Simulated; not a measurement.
# Eu2IGa, r2SCAN: a self-consistent calculation at fixed positions

Program: an electronic-structure code (development build), plane waves with its own PAW datasets. The cell is a known structure type with other elements put in, at an estimated volume. It was generated, and needn't be a real material.

## Input

Lengths are in Å, energies in eV and positions fractional. Keys for the starting density, mixing and convergence are left out.

```yaml
crystal:
  lattice:
    - [4.493198, 0.0, 0.0]
    - [-2.246599, 3.891224, 0.0]
    - [-2.246599, 1.297075, 7.711068]
  atoms:
    - { symbol: Eu, position: [0.2297, 0.7703, 0.6891] }
    - { symbol: Eu, position: [0.7703, 0.2297, 0.3109] }
    - { symbol: I, position: [0.0, 0.0, 0.0] }
    - { symbol: Ga, position: [0.5, 0.5, 0.5] }
kpoints:
  mp_grid: { grid: [5, 5, 3], shift: [0.0, 0.0, 0.0] }
magnetization:
  spin_polarized: false
scf:
  occupations: { method: methfessel_paxton, width: 0.016 }
  lower_state_search: "off"
hamiltonian:
  pseudopotentials: { kind: paw }
  xc: r2scan
basis:
  ecutwfc: 500
```

## Result

- Free energy: -28867.0509 eV per cell, -7216.7627 eV per atom (its zero depends on the PAW datasets)
- Energy extrapolated to zero smearing: -28867.0509 eV per cell
- Valence electrons: 64
- k-points at the start of the run: 24
- Spin: not polarised

Electrons near each atom are the smooth valence density's integral over a sphere (radii in Å: Eu 1.40, I 1.40, Ga 1.40). The spheres may overlap, only waves up to 11 Å⁻¹ are summed, and the values aren't ionic charges.

| Atom | Electrons |
|---|---|
| Eu 1 | 14.64 |
| Eu 2 | 14.64 |
| I 3 | 15.10 |
| Ga 4 | 12.22 |

Long-wave Fourier components of the smooth valence density, as its integral over the cell times exp(-iG·r), in electrons:

| h k l | d, Å | Re | Im |
|---|---|---|---|
| 0 0 1 | 7.711 | -8.27 | 0.00 |
| 0 0 2 | 3.856 | 5.99 | 0.00 |
| 0 1 0 | 3.837 | 4.69 | 0.00 |
| 1 0 0 | 3.837 | 4.69 | 0.00 |
| 1 -1 -1 | 3.837 | 4.69 | 0.00 |
| 0 1 1 | 3.688 | 0.35 | 0.00 |
| 1 0 -1 | 3.688 | 0.35 | 0.00 |
| 1 -1 0 | 3.688 | 0.35 | 0.00 |
| 1 0 1 | 3.228 | 38.0 | 0.00 |
| 0 1 -1 | 3.228 | 38.0 | 0.00 |
| 1 -1 -2 | 3.228 | 38.0 | 0.00 |
| 0 1 2 | 2.978 | 12.4 | 0.00 |
| 1 0 -2 | 2.978 | 12.4 | 0.00 |
| 1 -1 1 | 2.978 | 12.4 | 0.00 |

A later search on this cell and these settings reached a state 6.9 meV per atom lower, so the state above isn't the ground state.
